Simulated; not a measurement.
# Li4Tl2Mg2, r2SCAN: a self-consistent calculation at fixed positions

Program: an electronic-structure code (development build), plane waves with its own PAW datasets. The cell is a known structure type with other elements put in, at an estimated volume, with no exact symmetry. It was generated, and needn't be a real material.

## Input

Lengths are in Å, energies in eV and positions fractional. Keys for the starting density, mixing and convergence are left out.

```yaml
crystal:
  lattice:
    - [-3.41591285, 6.98028899, 3.2797091]
    - [3.45159771, -0.06472943, 3.44485481]
    - [3.37052853, 3.45928296, 0.01633975]
  atoms:
    - { symbol: Li, position: [0.121255, 0.380049, 0.252727] }
    - { symbol: Li, position: [0.615814, 0.86123, 0.248989] }
    - { symbol: Li, position: [0.390646, 0.152112, 0.724502] }
    - { symbol: Li, position: [0.876004, 0.611395, 0.755137] }
    - { symbol: Tl, position: [0.236079, 0.751251, 0.51624] }
    - { symbol: Tl, position: [0.742868, 0.241695, 0.506826] }
    - { symbol: Mg, position: [0.004044, 0.02838, 0.973967] }
    - { symbol: Mg, position: [0.493409, 0.488994, 0.019581] }
kpoints:
  mp_grid: { grid: [3, 4, 5], shift: [0.5, 0.0, 0.5] }
magnetization:
  spin_polarized: false
scf:
  occupations: { method: fermi_dirac }
  lower_state_search: "off"
hamiltonian:
  pseudopotentials: { kind: paw }
  xc: r2scan
basis:
  ecutwfc: 500
```

## Result

- Free energy: -27592.1183 eV per cell, -3449.0148 eV per atom (its zero depends on the PAW datasets)
- Energy extrapolated to zero smearing: -27592.0785 eV per cell
- Valence electrons: 58
- k-points at the start of the run: 31
- Spin: not polarised

Electrons near each atom are the smooth valence density's integral over a sphere (radii in Å: Li 1.40, Tl 1.40, Mg 1.40). The spheres may overlap, only waves up to 11 Å⁻¹ are summed, and the values aren't ionic charges.

| Atom | Electrons |
|---|---|
| Li 1 | 2.66 |
| Li 2 | 2.64 |
| Li 3 | 2.67 |
| Li 4 | 2.65 |
| Tl 5 | 11.33 |
| Tl 6 | 11.33 |
| Mg 7 | 8.77 |
| Mg 8 | 8.77 |

Long-wave Fourier components of the smooth valence density, as its integral over the cell times exp(-iG·r), in electrons:

| h k l | d, Å | Re | Im |
|---|---|---|---|
| 1 0 0 | 7.836 | 0.27 | -0.47 |
| 1 0 1 | 4.178 | 0.16 | 2.02 |
| 0 1 0 | 4.165 | -0.17 | -2.18 |
| 0 1 1 | 4.116 | -0.76 | 0.49 |
| 1 -1 0 | 4.047 | -2.35 | 0.21 |
| 1 1 1 | 3.948 | -2.41 | -0.71 |
| 0 0 1 | 3.921 | -2.37 | 1.57 |
| 2 0 0 | 3.918 | -0.97 | -2.09 |
| 2 0 1 | 3.490 | 23.0 | 1.36 |
| 1 -1 -1 | 3.401 | 22.4 | 2.67 |
| 1 1 0 | 3.394 | 22.4 | 0.79 |
| 2 -1 0 | 3.211 | -1.32 | 0.68 |
| 2 1 1 | 3.134 | 0.90 | -0.60 |
| 1 0 -1 | 3.080 | -0.32 | -2.29 |

This state isn't known to be the ground state.
